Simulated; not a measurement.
# AgNiF4, r2SCAN: a self-consistent calculation at fixed positions

Program: an electronic-structure code (development build), plane waves with its own PAW datasets. The cell is a known structure type with other elements put in, at an estimated volume. It was generated, and needn't be a real material.

## Input

Lengths are in Å, energies in eV and positions fractional. Keys for the starting density, mixing and convergence are left out.

```yaml
crystal:
  lattice:
    - [3.41831209, 0.0, 0.0]
    - [0.0, 3.41831209, 0.0]
    - [0.0, 0.0, 6.03175721]
  atoms:
    - { symbol: Ag, position: [0.0, 0.0, 0.0] }
    - { symbol: Ni, position: [0.5, 0.5, 0.5] }
    - { symbol: F, position: [0.5, 0.0, 0.5] }
    - { symbol: F, position: [0.0, 0.5, 0.5] }
    - { symbol: F, position: [0.5, 0.5, 0.215] }
    - { symbol: F, position: [0.5, 0.5, 0.785] }
kpoints:
  mp_grid: { grid: [5, 5, 3], shift: [0.5, 0.5, 0.0] }
magnetization:
  spin_polarized: false
scf:
  occupations: { method: gaussian, width: 0.0461 }
  lower_state_search: "off"
hamiltonian:
  pseudopotentials: { kind: paw }
  xc: r2scan
basis:
  ecutwfc: 500
```

## Result

- Free energy: -16685.0848 eV per cell, -2780.8475 eV per atom (its zero depends on the PAW datasets)
- Energy extrapolated to zero smearing: -16685.0814 eV per cell
- Valence electrons: 65
- k-points at the start of the run: 12
- Spin: not polarised

Electrons near each atom are the smooth valence density's integral over a sphere (radii in Å: Ag 1.40, Ni 1.38, F 0.96). The spheres may overlap, only waves up to 11 Å⁻¹ are summed, and the values aren't ionic charges.

| Atom | Electrons |
|---|---|
| Ag 1 | 17.68 |
| Ni 2 | 21.16 |
| F 3 | 6.93 |
| F 4 | 6.93 |
| F 5 | 6.77 |
| F 6 | 6.77 |

Long-wave Fourier components of the smooth valence density, as its integral over the cell times exp(-iG·r), in electrons:

| h k l | d, Å | Re | Im |
|---|---|---|---|
| 0 0 1 | 6.032 | -9.84 | 0.00 |
| 0 1 0 | 3.418 | -11.9 | 0.00 |
| 1 0 0 | 3.418 | -11.9 | 0.00 |
| 0 0 2 | 3.016 | 27.1 | 0.00 |
| 0 1 1 | 2.974 | 23.5 | 0.00 |
| 0 1 -1 | 2.974 | 23.5 | 0.00 |
| 1 0 1 | 2.974 | 23.5 | 0.00 |
| 1 0 -1 | 2.974 | 23.5 | 0.00 |
| 1 1 0 | 2.417 | 22.5 | 0.00 |
| 1 -1 0 | 2.417 | 22.5 | 0.00 |
| 0 1 2 | 2.261 | 6.71 | 0.00 |
| 0 1 -2 | 2.261 | 6.71 | 0.00 |
| 1 0 2 | 2.261 | 6.71 | 0.00 |
| 1 0 -2 | 2.261 | 6.71 | 0.00 |

This state isn't known to be the ground state.
